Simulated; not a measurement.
# KI, r2SCAN: a self-consistent calculation at fixed positions

Program: an electronic-structure code (development build), plane waves with its own PAW datasets. The cell is a known structure type with other elements put in, then strained and with its atoms displaced. It was generated, and needn't be a real material.

## Input

Lengths are in Å, energies in eV and positions fractional. Keys for the starting density, mixing and convergence are left out.

```yaml
crystal:
  lattice:
    - [0.023447, 3.199915, 3.302711]
    - [3.337165, 0.050272, 3.275886]
    - [3.447588, 3.283513, -0.060151]
  atoms:
    - { symbol: K, position: [0.016961, 0.044101, 0.959786] }
    - { symbol: I, position: [0.460191, 0.490464, 0.569204] }
kpoints:
  mp_grid: { grid: [5, 5, 5], shift: [0.5, 0.5, 0.5] }
magnetization:
  spin_polarized: false
scf:
  occupations: { method: gaussian, width: 0.0791 }
  lower_state_search: "off"
hamiltonian:
  pseudopotentials: { kind: paw }
  xc: r2scan
basis:
  ecutwfc: 500
```

## Result

- Free energy: -9073.4256 eV per cell, -4536.7128 eV per atom (its zero depends on the PAW datasets)
- Energy extrapolated to zero smearing: -9073.4256 eV per cell
- Valence electrons: 26
- k-points at the start of the run: 63
- Spin: not polarised

Electrons near each atom are the smooth valence density's integral over a sphere (radii in Å: K 1.40, I 1.40). The spheres may overlap, only waves up to 11 Å⁻¹ are summed, and the values aren't ionic charges.

| Atom | Electrons |
|---|---|
| K 1 | 7.91 |
| I 2 | 15.23 |

Long-wave Fourier components of the smooth valence density, as its integral over the cell times exp(-iG·r), in electrons:

| h k l | d, Å | Re | Im |
|---|---|---|---|
| 0 0 1 | 3.911 | -5.26 | 6.75 |
| 1 1 1 | 3.820 | -6.08 | 0.73 |
| 1 0 0 | 3.780 | -5.74 | -3.64 |
| 0 1 0 | 3.743 | -6.24 | -2.36 |
| 0 1 1 | 3.378 | 16.0 | -4.24 |
| 1 1 0 | 3.318 | 15.6 | 1.33 |
| 1 0 1 | 3.215 | 15.9 | -1.21 |
| 1 0 -1 | 2.398 | 9.94 | 3.72 |
| 1 1 2 | 2.377 | 10.6 | -3.77 |
| 1 2 1 | 2.337 | 11.3 | -2.01 |
| 0 1 -1 | 2.320 | 10.1 | 1.79 |
| 2 1 1 | 2.298 | 11.2 | 0.08 |
| 1 -1 0 | 2.283 | 11.1 | 2.06 |
| 0 1 2 | 2.064 | -1.55 | 5.57 |

This state isn't known to be the ground state.
